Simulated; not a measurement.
# IrCo3N, revPBE: a self-consistent calculation at fixed positions

Program: an electronic-structure code (development build), plane waves with its own PAW datasets. The cell is a known structure type with other elements put in, then strained and with its atoms displaced. It was generated, and needn't be a real material.

## Input

Lengths are in Å, energies in eV and positions fractional. Keys for the starting density, mixing and convergence are left out.

```yaml
crystal:
  lattice:
    - [3.766571, -0.017672, -0.028785]
    - [-0.017672, 3.886747, 0.035886]
    - [-0.028785, 0.035886, 3.707512]
  atoms:
    - { symbol: Ir, position: [0.956021, 0.992477, 0.990185] }
    - { symbol: Co, position: [0.9821, 0.508506, 0.445947] }
    - { symbol: Co, position: [0.487795, 0.032306, 0.448958] }
    - { symbol: Co, position: [0.475659, 0.462447, 0.981482] }
    - { symbol: "N", position: [0.508507, 0.48179, 0.478796] }
kpoints:
  mp_grid: { grid: [5, 5, 5], shift: [0.0, 0.0, 0.0] }
magnetization:
  spin_polarized: false
scf:
  occupations: { method: fermi_dirac }
  lower_state_search: "off"
hamiltonian:
  pseudopotentials: { kind: paw }
  xc: revpbe
basis:
  ecutwfc: 420
```

## Result

- Free energy: -27717.3052 eV per cell, -5543.4610 eV per atom (its zero depends on the PAW datasets)
- Energy extrapolated to zero smearing: -27717.1463 eV per cell
- Valence electrons: 73
- k-points at the start of the run: 63
- Spin: not polarised

Electrons near each atom are the smooth valence density's integral over a sphere (radii in Å: Ir 1.40, Co 1.39, N 1.02). The spheres may overlap, only waves up to 11 Å⁻¹ are summed, and the values aren't ionic charges.

| Atom | Electrons |
|---|---|
| Ir 1 | 15.99 |
| Co 2 | 17.47 |
| Co 3 | 17.45 |
| Co 4 | 17.52 |
| N 5 | 5.28 |

Long-wave Fourier components of the smooth valence density, as its integral over the cell times exp(-iG·r), in electrons:

| h k l | d, Å | Re | Im |
|---|---|---|---|
| 0 1 0 | 3.886 | -5.54 | -5.25 |
| 1 0 0 | 3.766 | -6.03 | 1.87 |
| 0 0 1 | 3.707 | -4.29 | -7.14 |
| 1 -1 0 | 2.717 | 0.33 | -4.78 |
| 0 1 1 | 2.708 | 0.17 | -0.45 |
| 1 1 0 | 2.692 | -1.28 | 8.31 |
| 1 0 -1 | 2.662 | -0.42 | 0.68 |
| 0 1 -1 | 2.657 | 0.66 | -0.17 |
| 1 0 1 | 2.622 | -0.02 | -0.67 |
| 1 -1 -1 | 2.217 | 35.1 | -2.39 |
| 1 1 1 | 2.181 | 32.2 | 12.9 |
| 1 1 -1 | 2.176 | 32.9 | -2.66 |
| 1 -1 1 | 2.166 | 31.4 | 13.0 |
| 0 2 0 | 1.943 | 33.4 | 0.46 |

This state isn't known to be the ground state.
